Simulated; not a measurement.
# Rb4Ga4H8, r2SCAN: a self-consistent calculation at fixed positions

Program: an electronic-structure code (development build), plane waves with its own PAW datasets. The cell matches entry 4106786 of the Crystallography Open Database, at 1.009 times its volume per atom.

## Input

Lengths are in Å, energies in eV and positions fractional. Keys for the starting density, mixing and convergence are left out.

```yaml
crystal:
  lattice:
    - [7.475025, 0.0, 0.0]
    - [0.0, 4.496689, 0.0]
    - [0.0, 0.0, 9.574041]
  atoms:
    - { symbol: Rb, position: [0.3828, 0.25, 0.1734] }
    - { symbol: Rb, position: [0.1172, 0.75, 0.6734] }
    - { symbol: Rb, position: [0.8828, 0.25, 0.3266] }
    - { symbol: Rb, position: [0.6172, 0.75, 0.8266] }
    - { symbol: Ga, position: [0.4365, 0.25, 0.5351] }
    - { symbol: Ga, position: [0.0635, 0.75, 0.0351] }
    - { symbol: Ga, position: [0.9365, 0.25, 0.9649] }
    - { symbol: Ga, position: [0.5635, 0.75, 0.4649] }
    - { symbol: H, position: [0.2229, 0.25, 0.4822] }
    - { symbol: H, position: [0.2771, 0.75, 0.9822] }
    - { symbol: H, position: [0.7229, 0.25, 0.0178] }
    - { symbol: H, position: [0.7771, 0.75, 0.5178] }
    - { symbol: H, position: [0.1044, 0.75, 0.2056] }
    - { symbol: H, position: [0.3956, 0.25, 0.7056] }
    - { symbol: H, position: [0.6044, 0.75, 0.2944] }
    - { symbol: H, position: [0.8956, 0.25, 0.7944] }
kpoints:
  mp_grid: { grid: [3, 4, 2], shift: [0.5, 0.0, 0.5] }
magnetization:
  spin_polarized: false
scf:
  occupations: { method: fermi_dirac, width: 0.1304 }
  lower_state_search: "off"
hamiltonian:
  pseudopotentials: { kind: paw }
  xc: r2scan
basis:
  ecutwfc: 500
```

## Result

- Free energy: -28405.4330 eV per cell, -1775.3396 eV per atom (its zero depends on the PAW datasets)
- Energy extrapolated to zero smearing: -28405.4324 eV per cell
- Valence electrons: 96
- k-points at the start of the run: 6
- Spin: not polarised

Electrons near each atom are the smooth valence density's integral over a sphere (radii in Å: Rb 1.40, Ga 1.40, H 0.66). The spheres may overlap, only waves up to 11 Å⁻¹ are summed, and the values aren't ionic charges.

| Atom | Electrons |
|---|---|
| Rb 1 | 7.44 |
| Rb 2 | 7.44 |
| Rb 3 | 7.44 |
| Rb 4 | 7.44 |
| Ga 5 | 12.30 |
| Ga 6 | 12.30 |
| Ga 7 | 12.30 |
| Ga 8 | 12.30 |
| H 9 | 0.67 |
| H 10 | 0.67 |
| H 11 | 0.67 |
| H 12 | 0.67 |
| H 13 | 0.67 |
| H 14 | 0.67 |
| H 15 | 0.67 |
| H 16 | 0.67 |

Long-wave Fourier components of the smooth valence density, as its integral over the cell times exp(-iG·r), in electrons:

| h k l | d, Å | Re | Im |
|---|---|---|---|
| 1 0 1 | 5.892 | 32.7 | 0.00 |
| 1 0 -1 | 5.892 | 32.7 | 0.00 |
| 0 0 2 | 4.787 | 26.3 | 0.00 |
| 0 1 1 | 4.070 | -7.86 | 0.00 |
| 0 1 -1 | 4.070 | 7.86 | 0.00 |
| 1 0 2 | 4.031 | -19.7 | 0.00 |
| 1 0 -2 | 4.031 | 19.7 | 0.00 |
| 2 0 0 | 3.737 | 28.0 | 0.00 |
| 1 1 1 | 3.575 | 12.6 | 0.00 |
| 1 1 -1 | 3.575 | 12.6 | 0.00 |
| 1 -1 1 | 3.575 | -12.6 | 0.00 |
| 1 -1 -1 | 3.575 | -12.6 | 0.00 |
| 2 0 1 | 3.482 | 8.05 | 0.00 |
| 2 0 -1 | 3.482 | -8.05 | 0.00 |

This state isn't known to be the ground state.
